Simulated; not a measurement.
# Mn2Cl7Rb3, PBE: a self-consistent calculation at fixed positions

Program: an electronic-structure code (development build), plane waves with its own PAW datasets. The cell is strained, with displaced atoms. It was generated, and needn't be a real material.

## Input

Lengths are in Å, energies in eV and positions fractional. Keys for the starting density, mixing and convergence are left out.

```yaml
crystal:
  lattice:
    - [-0.04146, 4.973455, 0.072284]
    - [4.93089, -0.04146, -0.056173]
    - [2.589018, 2.28031, -12.722886]
  atoms:
    - { symbol: Mn, position: [0.437971, 0.396736, 0.219262] }
    - { symbol: Mn, position: [0.601588, 0.588322, 0.797942] }
    - { symbol: Cl, position: [0.54836, 0.062159, 0.805308] }
    - { symbol: Cl, position: [0.12755, 0.652279, 0.813268] }
    - { symbol: Cl, position: [0.371262, 0.893328, 0.204778] }
    - { symbol: Cl, position: [0.860961, 0.361914, 0.197504] }
    - { symbol: Cl, position: [0.261027, 0.292399, 0.393336] }
    - { symbol: Cl, position: [0.68201, 0.713288, 0.595357] }
    - { symbol: Cl, position: [0.499089, 0.491442, 0.982552] }
    - { symbol: Rb, position: [0.99902, 0.012377, 0.995642] }
    - { symbol: Rb, position: [0.18379, 0.231956, 0.628673] }
    - { symbol: Rb, position: [0.792279, 0.838362, 0.37778] }
kpoints:
  mp_grid: { grid: [4, 4, 2], shift: [0.0, 0.5, 0.0] }
magnetization:
  spin_polarized: false
scf:
  occupations: { method: fermi_dirac }
  lower_state_search: "off"
hamiltonian:
  pseudopotentials: { kind: paw }
  xc: pbe
basis:
  ecutwfc: 420
```

## Result

- Free energy: -25168.2438 eV per cell, -2097.3536 eV per atom (its zero depends on the PAW datasets)
- Energy extrapolated to zero smearing: -25167.9610 eV per cell
- Valence electrons: 106
- k-points at the start of the run: 16
- Spin: not polarised

Electrons near each atom are the smooth valence density's integral over a sphere (radii in Å: Mn 1.40, Cl 1.28, Rb 1.40). The spheres may overlap, only waves up to 11 Å⁻¹ are summed, and the values aren't ionic charges.

| Atom | Electrons |
|---|---|
| Mn 1 | 14.47 |
| Mn 2 | 14.22 |
| Cl 3 | 6.25 |
| Cl 4 | 6.25 |
| Cl 5 | 6.22 |
| Cl 6 | 6.34 |
| Cl 7 | 6.27 |
| Cl 8 | 6.23 |
| Cl 9 | 6.23 |
| Rb 10 | 7.45 |
| Rb 11 | 7.47 |
| Rb 12 | 7.50 |

Long-wave Fourier components of the smooth valence density, as the integral over the cell of the density times exp(-iG·r), in electrons:

| h k l | d, Å | Re | Im |
|---|---|---|---|
| 0 0 1 | 12.725 | 8.52 | 0.17 |
| 0 0 2 | 6.362 | -25.8 | 5.80 |
| 1 0 0 | 4.906 | -21.2 | 0.59 |
| 0 1 1 | 4.860 | -19.0 | -0.85 |
| 1 0 1 | 4.853 | -12.7 | 0.32 |
| 0 1 0 | 4.819 | -15.9 | -0.98 |
| 1 0 -1 | 4.344 | 2.10 | 0.37 |
| 0 1 2 | 4.304 | 5.32 | 0.92 |
| 0 0 3 | 4.242 | -10.8 | 6.36 |
| 1 0 2 | 4.236 | 14.5 | -1.29 |
| 0 1 -1 | 4.221 | 9.73 | 1.77 |
| 1 0 -2 | 3.609 | 23.9 | 2.29 |
| 0 1 3 | 3.581 | 22.1 | -9.09 |
| 1 -1 0 | 3.529 | 32.4 | -0.71 |

This state isn't known to be the ground state. Spin polarisation was switched off, and a magnetic state may lie much lower.
